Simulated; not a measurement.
# Zn2Si2La, PBE: a self-consistent calculation at fixed positions

Program: an electronic-structure code (development build), plane waves with its own PAW datasets. The cell is a known structure type with other elements put in, then strained and with its atoms displaced. It was generated, and needn't be a real material.

## Input

Lengths are in Å, energies in eV and positions fractional. Keys for the starting density, mixing and convergence are left out.

```yaml
crystal:
  lattice:
    - [0.010278, 4.401934, 0.017323]
    - [4.388003, 0.010278, -0.048112]
    - [2.256417, 2.185483, -5.25532]
  atoms:
    - { symbol: Zn, position: [0.770372, 0.174052, 0.537415] }
    - { symbol: Zn, position: [0.245196, 0.759538, 0.510354] }
    - { symbol: Si, position: [0.384713, 0.406561, 0.242885] }
    - { symbol: Si, position: [0.632927, 0.665507, 0.75027] }
    - { symbol: La, position: [0.995802, 0.087224, 0.986284] }
kpoints:
  mp_grid: { grid: [5, 5, 4], shift: [0.0, 0.0, 0.0] }
magnetization:
  spin_polarized: false
scf:
  occupations: { method: fermi_dirac }
  lower_state_search: "off"
hamiltonian:
  pseudopotentials: { kind: paw }
  xc: pbe
basis:
  ecutwfc: 420
```

## Result

- Free energy: -14160.8280 eV per cell, -2832.1656 eV per atom (its zero depends on the PAW datasets)
- Energy extrapolated to zero smearing: -14160.7881 eV per cell
- Valence electrons: 43
- k-points at the start of the run: 51
- Spin: not polarised

Electrons near each atom are the smooth valence density's integral over a sphere (radii in Å: Zn 1.40, Si 1.40, La 1.40). The spheres may overlap, only waves up to 11 Å⁻¹ are summed, and the values aren't ionic charges.

| Atom | Electrons |
|---|---|
| Zn 1 | 11.55 |
| Zn 2 | 11.37 |
| Si 3 | 3.24 |
| Si 4 | 3.58 |
| La 5 | 8.20 |

Long-wave Fourier components of the smooth valence density, as its integral over the cell times exp(-iG·r), in electrons:

| h k l | d, Å | Re | Im |
|---|---|---|---|
| 0 0 1 | 5.239 | -13.0 | 3.79 |
| 0 1 1 | 4.079 | -1.11 | -2.33 |
| 1 0 0 | 4.070 | 4.67 | 0.27 |
| 1 0 1 | 4.047 | -0.05 | 1.41 |
| 0 1 0 | 4.016 | 7.40 | -1.44 |
| 1 1 1 | 3.115 | -11.0 | -2.60 |
| 1 -1 0 | 3.100 | -9.85 | 6.84 |
| 0 1 2 | 2.762 | 5.82 | -1.58 |
| 1 0 -1 | 2.747 | 4.61 | -0.26 |
| 1 0 2 | 2.725 | 8.02 | -0.74 |
| 0 1 -1 | 2.704 | -1.46 | -4.20 |
| 1 -1 -1 | 2.693 | 18.1 | -0.15 |
| 1 1 2 | 2.689 | 18.8 | -3.30 |
| 1 1 0 | 2.666 | 17.9 | 0.93 |

This state isn't known to be the ground state.
